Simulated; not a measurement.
# F2Ba2O2Pd, PBE with spin-orbit coupling: a self-consistent calculation at fixed positions

Program: an electronic-structure code (development build), plane waves with its own PAW datasets. The cell is strained, with displaced atoms. It was generated, and needn't be a real material. It carries a charge of +2 e.

## Input

Lengths are in Å, energies in eV and positions fractional. Keys for the starting density, mixing and convergence are left out.

```yaml
crystal:
  lattice:
    - [-0.142344, 4.139914, 0.005961]
    - [4.099492, -0.142344, 0.003224]
    - [1.973105, 1.988672, -6.898464]
  atoms:
    - { symbol: F, position: [0.730409, 0.244611, 0.472461] }
    - { symbol: F, position: [0.247131, 0.761098, 0.4708] }
    - { symbol: Ba, position: [0.354374, 0.324059, 0.27322] }
    - { symbol: Ba, position: [0.640054, 0.621499, 0.747913] }
    - { symbol: O, position: [0.56035, 0.024839, 0.96259] }
    - { symbol: O, position: [0.958835, 0.462891, 0.010028] }
    - { symbol: Pd, position: [0.982779, 0.991939, 0.990415], spin: 1, spin_axis: [-0.0718, 0.07559, -0.99455] }
kpoints:
  mp_grid: { grid: [5, 5, 3], shift: [0.5, 0.0, 0.0] }
magnetization:
  noncollinear: true
  spin_orbit: true
scf:
  occupations: { method: fermi_dirac, width: 0.0142 }
hamiltonian:
  pseudopotentials: { kind: paw_fr }
  xc: pbe
total_charge: 2
basis:
  ecutwfc: 420
```

## Result

- Free energy: -21657.2106 eV per cell, -3093.8872 eV per atom (its zero depends on the PAW datasets)
- Energy extrapolated to zero smearing: -21657.2086 eV per cell
- Valence electrons: 62
- k-points at the start of the run: 75
- Spin: spinor wavefunctions
- Total spin moment of the cell: about (-0.2, -1.9, -0.6) μB

Electrons near each atom are the smooth valence density's integral over a sphere (radii in Å: F 0.96, Ba 1.40, O 0.95, Pd 1.40). The spheres may overlap, only waves up to 11 Å⁻¹ are summed, and the values aren't ionic charges. The spin moments are the program's own, under a smooth weight round each atom that overlaps its neighbours', so an atom can show some of a neighbour's spin and they needn't add up to the total.

| Atom | Electrons | Spin moment (x, y, z), μB |
|---|---|---|
| F 1 | 6.59 | -0.03, -0.20, -0.07 |
| F 2 | 6.61 | -0.02, -0.17, -0.06 |
| Ba 3 | 7.37 | 0.00, -0.03, -0.01 |
| Ba 4 | 7.32 | 0.00, -0.03, -0.01 |
| O 5 | 5.57 | -0.05, -0.47, -0.15 |
| O 6 | 5.50 | -0.05, -0.42, -0.14 |
| Pd 7 | 17.32 | -0.06, -0.53, -0.17 |

Long-wave Fourier components of the smooth valence density, as the integral over the cell of the density times exp(-iG·r), in electrons:

| h k l | d, Å | Re | Im |
|---|---|---|---|
| 0 0 1 | 6.903 | 12.7 | -0.43 |
| 1 0 0 | 3.962 | 6.49 | 4.49 |
| 1 0 1 | 3.956 | 6.26 | 4.52 |
| 0 1 0 | 3.925 | 8.06 | -2.34 |
| 0 1 1 | 3.922 | 5.09 | 0.14 |
| 0 0 2 | 3.451 | 23.9 | 8.32 |
| 1 0 -1 | 3.079 | 18.8 | 4.99 |
| 1 0 2 | 3.070 | 16.1 | 2.08 |
| 0 1 -1 | 3.061 | 16.7 | -1.63 |
| 0 1 2 | 3.055 | 16.7 | 3.27 |
| 1 -1 0 | 3.014 | -1.25 | -0.45 |
| 1 1 1 | 2.812 | -1.53 | 0.21 |
| 1 -1 -1 | 2.763 | 13.1 | 0.57 |
| 1 -1 1 | 2.761 | 11.8 | 4.29 |

This state isn't known to be the ground state.
